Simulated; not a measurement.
# Al2O2, a composed functional: a self-consistent calculation at fixed positions

Program: an electronic-structure code (development build), plane waves with its own PAW datasets. The cell is a known structure type with other elements put in, at an estimated volume. It was generated, and needn't be a real material.

## Input

Lengths are in Å, energies in eV and positions fractional. Keys for the starting density, mixing and convergence are left out.

```yaml
crystal:
  lattice:
    - [1.506592, 2.609492, 0.0]
    - [-1.506592, 2.609492, 0.0]
    - [0.0, 0.0, 4.913482]
  atoms:
    - { symbol: Al, position: [0.3333, 0.3334, 0.5] }
    - { symbol: Al, position: [0.6666, 0.6667, 0.0] }
    - { symbol: O, position: [0.3333, 0.3334, 0.875] }
    - { symbol: O, position: [0.6666, 0.6667, 0.375] }
kpoints:
  mp_grid: { grid: [7, 7, 4], shift: [0.0, 0.0, 0.0] }
magnetization:
  spin_polarized: false
scf:
  occupations: { method: cold, width: 0.0386 }
  lower_state_search: "off"
hamiltonian:
  pseudopotentials: { kind: paw }
  xc: { exchange: { rpbe: 0.36, b88: 0.64 }, correlation: pbe }
basis:
  ecutwfc: 420
```

## Result

- Free energy: -2218.1086 eV per cell, -554.5272 eV per atom (its zero depends on the PAW datasets)
- Energy extrapolated to zero smearing: -2218.1085 eV per cell
- Valence electrons: 18
- k-points at the start of the run: 48
- Spin: not polarised

Electrons near each atom are the smooth valence density's integral over a sphere (radii in Å: Al 1.40, O 0.95). The spheres may overlap, only waves up to 11 Å⁻¹ are summed, and the values aren't ionic charges.

| Atom | Electrons |
|---|---|
| Al 1 | 3.75 |
| Al 2 | 3.75 |
| O 3 | 5.94 |
| O 4 | 5.94 |

Long-wave Fourier components of the smooth valence density, as its integral over the cell times exp(-iG·r), in electrons:

| h k l | d, Å | Re | Im |
|---|---|---|---|
| 0 1 0 | 2.610 | -4.17 | 0.00 |
| 1 0 0 | 2.610 | -4.17 | 0.00 |
| 1 1 0 | 2.610 | -4.17 | 0.00 |
| 0 0 2 | 2.457 | 0.27 | 7.56 |
| 0 1 1 | 2.305 | 4.47 | -4.40 |
| 0 1 -1 | 2.305 | -4.47 | -4.40 |
| 1 0 1 | 2.305 | 4.47 | -4.40 |
| 1 0 -1 | 2.305 | -4.47 | -4.40 |
| 1 1 1 | 2.305 | -4.47 | 4.40 |
| 1 1 -1 | 2.305 | 4.47 | 4.40 |
| 0 1 2 | 1.789 | 0.12 | -2.65 |
| 0 1 -2 | 1.789 | 0.12 | 2.65 |
| 1 0 2 | 1.789 | 0.12 | -2.65 |
| 1 0 -2 | 1.789 | 0.12 | 2.65 |

This state isn't known to be the ground state.
